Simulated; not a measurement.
# Pb4P4, a composed functional: a self-consistent calculation at fixed positions

Program: an electronic-structure code (development build), plane waves with its own PAW datasets. The cell is a known structure type with other elements put in, at an estimated volume, with no exact symmetry. It was generated, and needn't be a real material.

## Input

Lengths are in Å, energies in eV and positions fractional. Keys for the starting density, mixing and convergence are left out.

```yaml
crystal:
  lattice:
    - [2.07985417, 3.61437009, -0.00693677]
    - [-2.07089363, 3.60919704, -0.0060832]
    - [-0.00288925, -0.02542657, 14.11703947]
  atoms:
    - { symbol: Pb, position: [0.299961, 0.297036, 0.074067] }
    - { symbol: Pb, position: [0.734559, 0.685028, 0.619091] }
    - { symbol: Pb, position: [0.370187, 0.281525, 0.395561] }
    - { symbol: Pb, position: [0.65233, 0.764042, 0.88106] }
    - { symbol: P, position: [0.14262, 0.906025, 0.979753] }
    - { symbol: P, position: [0.067031, 0.918283, 0.457153] }
    - { symbol: P, position: [0.589547, 0.635575, 0.257576] }
    - { symbol: P, position: [0.252012, 0.38258, 0.739073] }
kpoints:
  mp_grid: { grid: [5, 5, 2], shift: [0.0, 0.5, 0.0] }
magnetization:
  spin_polarized: false
scf:
  occupations: { method: fermi_dirac, width: 0.0271 }
  lower_state_search: "off"
hamiltonian:
  pseudopotentials: { kind: paw }
  xc: { exchange: rpbe, correlation: pbe }
basis:
  ecutwfc: 420
```

## Result

- Free energy: -50716.9082 eV per cell, -6339.6135 eV per atom (its zero depends on the PAW datasets)
- Energy extrapolated to zero smearing: -50716.8992 eV per cell
- Valence electrons: 76
- k-points at the start of the run: 26
- Spin: not polarised

Electrons near each atom are the smooth valence density's integral over a sphere (radii in Å: Pb 1.40, P 1.39). The spheres may overlap, only waves up to 11 Å⁻¹ are summed, and the values aren't ionic charges.

| Atom | Electrons |
|---|---|
| Pb 1 | 12.06 |
| Pb 2 | 11.95 |
| Pb 3 | 12.13 |
| Pb 4 | 12.10 |
| P 5 | 4.79 |
| P 6 | 4.52 |
| P 7 | 3.99 |
| P 8 | 4.29 |

Long-wave Fourier components of the smooth valence density, as its integral over the cell times exp(-iG·r), in electrons:

| h k l | d, Å | Re | Im |
|---|---|---|---|
| 0 0 1 | 14.117 | 0.95 | 3.39 |
| 0 0 2 | 7.059 | 11.4 | 5.00 |
| 0 0 3 | 4.706 | 7.82 | -4.71 |
| 1 1 0 | 3.612 | -24.0 | 2.45 |
| 1 0 0 | 3.603 | -12.9 | -3.05 |
| 0 1 0 | 3.595 | -6.14 | 2.59 |
| 0 0 4 | 3.529 | -19.2 | -0.52 |
| 1 1 -1 | 3.502 | -10.6 | 4.03 |
| 1 1 1 | 3.496 | 6.21 | -8.42 |
| 1 0 -1 | 3.493 | 13.2 | -6.74 |
| 1 0 1 | 3.489 | -15.6 | -1.87 |
| 0 1 -1 | 3.485 | 18.8 | 0.23 |
| 0 1 1 | 3.483 | -14.2 | -0.14 |
| 1 1 -2 | 3.220 | 0.62 | 1.19 |

This state isn't known to be the ground state.
